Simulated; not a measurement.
# Pd2F4, PBE +U: a self-consistent calculation at fixed positions

Program: an electronic-structure code (development build), plane waves with its own PAW datasets. The cell is a known structure type with other elements put in, at an estimated volume. It was generated, and needn't be a real material.

## Input

Lengths are in Å, energies in eV and positions fractional. Keys for the starting density, mixing and convergence are left out.

```yaml
crystal:
  lattice:
    - [5.10489495, 0.0, 0.0]
    - [0.0, 5.10489495, 0.0]
    - [0.0, 0.0, 3.35571125]
  atoms:
    - { symbol: Pd, position: [0.0, 0.0, 0.0], spin: 2.0 }
    - { symbol: Pd, position: [0.5, 0.5, 0.5], spin: 2.0 }
    - { symbol: F, position: [0.304, 0.304, 0.0] }
    - { symbol: F, position: [0.696, 0.696, 0.0] }
    - { symbol: F, position: [0.804, 0.196, 0.5] }
    - { symbol: F, position: [0.196, 0.804, 0.5] }
kpoints:
  mp_grid: { grid: [4, 4, 5], shift: [0.0, 0.0, 0.0] }
magnetization:
  spin_polarized: true
scf:
  occupations: { method: gaussian, width: 0.0169 }
hamiltonian:
  pseudopotentials: { kind: paw }
  xc: pbe
  hubbard:
    projectors: all-electron-ortho-atomic
    sites: [{ species: Pd, l: d, u_eff: 1.99 }]
basis:
  ecutwfc: 420
```

## Result

- Free energy: -17173.6414 eV per cell, -2862.2736 eV per atom (its zero depends on the PAW datasets)
- Energy extrapolated to zero smearing: -17173.6414 eV per cell
- Valence electrons: 64
- k-points at the start of the run: 42 (the crystal's symmetry wasn't imposed)
- Spin: collinear
- Total spin moment of the cell: about 0.0 μB

Electrons near each atom are the smooth valence density's integral over a sphere (radii in Å: Pd 1.40, F 0.96). The spheres may overlap, only waves up to 11 Å⁻¹ are summed, and the values aren't ionic charges. The spin moments are the program's own, from other spheres that don't overlap.

| Atom | Electrons | Spin moment, μB |
|---|---|---|
| Pd 1 | 16.87 | -1.31 |
| Pd 2 | 16.87 | 1.31 |
| F 3 | 6.66 | 0.07 |
| F 4 | 6.66 | 0.07 |
| F 5 | 6.66 | -0.07 |
| F 6 | 6.66 | -0.07 |

Long-wave Fourier components of the smooth valence density, as its integral over the cell times exp(-iG·r), in electrons:

| h k l | d, Å | Re | Im |
|---|---|---|---|
| 1 1 0 | 3.610 | 28.4 | 0.00 |
| 1 -1 0 | 3.610 | 28.4 | 0.00 |
| 0 1 1 | 2.804 | 14.8 | 0.00 |
| 0 1 -1 | 2.804 | 14.8 | 0.00 |
| 1 0 1 | 2.804 | 14.8 | 0.00 |
| 1 0 -1 | 2.804 | 14.8 | 0.00 |
| 0 2 0 | 2.552 | 4.74 | 0.00 |
| 2 0 0 | 2.552 | 4.74 | 0.00 |
| 1 1 1 | 2.458 | -17.0 | 0.00 |
| 1 1 -1 | 2.458 | -17.0 | 0.00 |
| 1 -1 1 | 2.458 | 17.0 | 0.00 |
| 1 -1 -1 | 2.458 | 17.0 | 0.00 |
| 1 2 0 | 2.283 | 10.7 | 0.00 |
| 1 -2 0 | 2.283 | -10.7 | 0.00 |

This state isn't known to be the ground state.
